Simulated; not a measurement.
# C2OH4I2, PBE: a self-consistent calculation at fixed positions

Program: an electronic-structure code (development build), plane waves with its own PAW datasets. The system is an isolated atom, molecule or cluster in a periodic box.

## Input

Lengths are in Å, energies in eV and positions fractional. Keys for the starting density, mixing and convergence are left out.

```yaml
crystal:
  lattice:
    - [13.378673, 0.0, 0.0]
    - [0.0, 13.5082, 0.0]
    - [0.0, 0.0, 14.350314]
  atoms:
    - { symbol: C, position: [0.42093454, 0.557578774, 0.50319813] }
    - { symbol: O, position: [0.52533029, 0.528588071, 0.491973482] }
    - { symbol: C, position: [0.545404376, 0.520610973, 0.3944767] }
    - { symbol: H, position: [0.376068676, 0.505158476, 0.47001832] }
    - { symbol: H, position: [0.411231934, 0.627537346, 0.470755599] }
    - { symbol: I, position: [0.387906001, 0.569439535, 0.649394436] }
    - { symbol: I, position: [0.522261335, 0.372462654, 0.350605564] }
    - { symbol: H, position: [0.623931324, 0.54214693, 0.38451084] }
    - { symbol: H, position: [0.500381876, 0.571209068, 0.35672721] }
kpoints:
  mp_grid: { grid: [1, 1, 1], shift: [0.0, 0.0, 0.0] }
magnetization:
  spin_polarized: false
scf:
  occupations: { method: fixed }
  lower_state_search: "off"
hamiltonian:
  pseudopotentials: { kind: paw }
  xc: pbe
basis:
  ecutwfc: 420
```

## Result

- Free energy: -16156.9903 eV per cell, -1795.2211 eV per atom (its zero depends on the PAW datasets)
- Valence electrons: 52
- k-points at the start of the run: 1
- Spin: not polarised

Electrons near each atom are the smooth valence density's integral over a sphere (radii in Å: C 1.06, O 0.95, H 0.66, I 1.40). The spheres may overlap, only waves up to 11 Å⁻¹ are summed, and the values aren't ionic charges.

| Atom | Electrons |
|---|---|
| C 1 | 4.53 |
| O 2 | 5.89 |
| C 3 | 4.56 |
| H 4 | 0.94 |
| H 5 | 0.92 |
| I 6 | 15.11 |
| I 7 | 15.15 |
| H 8 | 0.87 |
| H 9 | 0.92 |

Long-wave Fourier components of the smooth valence density, as its integral over the cell times exp(-iG·r), in electrons:

| h k l | d, Å | Re | Im |
|---|---|---|---|
| 0 0 1 | 14.350 | -35.7 | -4.25 |
| 0 1 0 | 13.508 | -43.2 | -0.69 |
| 1 0 0 | 13.379 | -45.0 | -8.66 |
| 0 1 1 | 9.836 | 16.3 | 0.27 |
| 0 1 -1 | 9.836 | 44.1 | -2.33 |
| 1 0 1 | 9.786 | 42.2 | 12.3 |
| 1 0 -1 | 9.786 | 19.9 | -1.30 |
| 1 1 0 | 9.506 | 43.6 | 10.4 |
| 1 -1 0 | 9.506 | 30.6 | 5.40 |
| 1 1 1 | 7.925 | -27.5 | -6.39 |
| 1 1 -1 | 7.925 | -32.9 | -3.80 |
| 1 -1 1 | 7.925 | -43.9 | -10.7 |
| 1 -1 -1 | 7.925 | -0.45 | 1.17 |
| 0 0 2 | 7.175 | 2.46 | 6.07 |

This state isn't known to be the ground state.
